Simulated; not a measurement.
# N2Ti2I2, a composed functional: a self-consistent calculation at fixed positions

Program: an electronic-structure code (development build), plane waves with its own PAW datasets. The cell matches entry 1537488 of the Crystallography Open Database, at 0.975 times its volume per atom.

## Input

Lengths are in Å, energies in eV and positions fractional. Keys for the starting density, mixing and convergence are left out.

```yaml
crystal:
  lattice:
    - [3.907847, 0.0, 0.0]
    - [0.0, 3.48543, 0.0]
    - [0.0, 0.0, 8.879667]
  atoms:
    - { symbol: "N", position: [0.0, 0.0, 0.97] }
    - { symbol: "N", position: [0.5, 0.5, 0.03] }
    - { symbol: Ti, position: [0.0, 0.5, 0.08], spin: 1.0 }
    - { symbol: Ti, position: [0.5, 0.0, 0.92], spin: 1.0 }
    - { symbol: I, position: [0.0, 0.0, 0.315] }
    - { symbol: I, position: [0.5, 0.5, 0.685] }
kpoints:
  mp_grid: { grid: [3, 3, 1], shift: [0, 0, 0] }
magnetization:
  spin_polarized: true
scf:
  occupations: { method: fermi_dirac }
hamiltonian:
  pseudopotentials: { kind: paw }
  xc:
    exchange: pbe
    correlation: pbe
    exx: { coeff: 0.122, omega: 0.222 }
basis:
  ecutwfc: 420
```

## Result

The hybrid ran on the mesh above. Its free energy and density were then corrected to a 5×5×2 mesh, by adding the change that a PBE run showed between the two meshes.

- Free energy: -20803.8892 eV per cell, -3467.3149 eV per atom (its zero depends on the PAW datasets)
- Valence electrons: 68
- k-points at the start of the run: 4
- Spin: collinear, with every site's spin moment under 0.01 μB

Electrons near each atom are the smooth valence density's integral over a sphere (radii in Å: N 1.02, Ti 1.40, I 1.40). The spheres may overlap, only waves up to 11 Å⁻¹ are summed, and the values aren't ionic charges.

| Atom | Electrons |
|---|---|
| N 1 | 5.05 |
| N 2 | 5.05 |
| Ti 3 | 11.61 |
| Ti 4 | 11.61 |
| I 5 | 15.20 |
| I 6 | 15.20 |

Long-wave Fourier components of the smooth valence density, as its integral over the cell times exp(-iG·r), in electrons:

| h k l | d, Å | Re | Im |
|---|---|---|---|
| 0 0 1 | 8.880 | 16.3 | 0.00 |
| 0 0 2 | 4.440 | -0.27 | 0.00 |
| 1 0 1 | 3.577 | 0.00 | -27.6 |
| 1 0 -1 | 3.577 | 0.00 | 27.6 |
| 0 1 1 | 3.244 | 0.00 | -11.1 |
| 0 1 -1 | 3.244 | 0.00 | 11.1 |
| 0 0 3 | 2.960 | 25.6 | 0.00 |
| 1 0 2 | 2.933 | 0.00 | 4.94 |
| 1 0 -2 | 2.933 | 0.00 | -4.94 |
| 0 1 2 | 2.742 | 0.00 | 27.2 |
| 0 1 -2 | 2.742 | 0.00 | -27.2 |
| 1 1 0 | 2.601 | 11.1 | 0.00 |
| 1 -1 0 | 2.601 | 11.1 | 0.00 |
| 1 1 1 | 2.496 | -11.7 | 0.00 |

This state isn't known to be the ground state.
